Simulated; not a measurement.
# Ti4Ge2O8, r2SCAN: a self-consistent calculation at fixed positions

Program: an electronic-structure code (development build), plane waves with its own PAW datasets. The cell is a known structure type with other elements put in, at an estimated volume. It was generated, and needn't be a real material.

## Input

Lengths are in Å, energies in eV and positions fractional. Keys for the starting density, mixing and convergence are left out.

```yaml
crystal:
  lattice:
    - [0.0, 4.05655511, 4.05655511]
    - [4.05655511, 0.0, 4.05655511]
    - [4.05655511, 4.05655511, 0.0]
  atoms:
    - { symbol: Ti, position: [0.0, 0.0, 0.0] }
    - { symbol: Ti, position: [0.5, 0.0, 0.0] }
    - { symbol: Ti, position: [0.0, 0.0, 0.5] }
    - { symbol: Ti, position: [0.0, 0.5, 0.0] }
    - { symbol: Ge, position: [0.625, 0.625, 0.625] }
    - { symbol: Ge, position: [0.375, 0.375, 0.375] }
    - { symbol: O, position: [0.7498, 0.7498, 0.2506] }
    - { symbol: O, position: [0.2502, 0.7494, 0.2502] }
    - { symbol: O, position: [0.7498, 0.7498, 0.7498] }
    - { symbol: O, position: [0.7494, 0.2502, 0.2502] }
    - { symbol: O, position: [0.7498, 0.2506, 0.7498] }
    - { symbol: O, position: [0.2502, 0.2502, 0.7494] }
    - { symbol: O, position: [0.2506, 0.7498, 0.7498] }
    - { symbol: O, position: [0.2502, 0.2502, 0.2502] }
kpoints:
  mp_grid: { grid: [4, 4, 4], shift: [0.0, 0.0, 0.0] }
magnetization:
  spin_polarized: false
scf:
  occupations: { method: fermi_dirac }
  lower_state_search: "off"
hamiltonian:
  pseudopotentials: { kind: paw }
  xc: r2scan
basis:
  ecutwfc: 500
```

## Result

- Free energy: -23181.1239 eV per cell, -1655.7946 eV per atom (its zero depends on the PAW datasets)
- Energy extrapolated to zero smearing: -23181.0137 eV per cell
- Valence electrons: 124
- k-points at the start of the run: 8
- Spin: not polarised

Electrons near each atom are the smooth valence density's integral over a sphere (radii in Å: Ti 1.40, Ge 1.40, O 0.95). The spheres may overlap, only waves up to 11 Å⁻¹ are summed, and the values aren't ionic charges.

| Atom | Electrons |
|---|---|
| Ti 1 | 11.88 |
| Ti 2 | 11.88 |
| Ti 3 | 11.88 |
| Ti 4 | 11.88 |
| Ge 5 | 15.10 |
| Ge 6 | 15.10 |
| O 7 | 5.93 |
| O 8 | 5.93 |
| O 9 | 5.93 |
| O 10 | 5.93 |
| O 11 | 5.93 |
| O 12 | 5.93 |
| O 13 | 5.93 |
| O 14 | 5.93 |

Long-wave Fourier components of the smooth valence density, as its integral over the cell times exp(-iG·r), in electrons:

| h k l | d, Å | Re | Im |
|---|---|---|---|
| 0 0 1 | 4.684 | 2.72 | 0.00 |
| 0 1 0 | 4.684 | 2.72 | 0.00 |
| 1 0 0 | 4.684 | 2.72 | 0.00 |
| 1 1 1 | 4.684 | -2.72 | 0.00 |
| 0 1 -1 | 2.868 | 18.6 | 0.00 |
| 1 0 -1 | 2.868 | 18.6 | 0.00 |
| 1 1 2 | 2.868 | -18.6 | 0.00 |
| 1 2 1 | 2.868 | -18.6 | 0.00 |
| 1 -1 0 | 2.868 | 18.6 | 0.00 |
| 2 1 1 | 2.868 | -18.6 | 0.00 |
| 1 1 -1 | 2.446 | -24.3 | 0.00 |
| 1 2 0 | 2.446 | 24.3 | 0.00 |
| 2 1 0 | 2.446 | 24.3 | 0.00 |
| 2 2 1 | 2.446 | 24.3 | 0.00 |

This state isn't known to be the ground state.
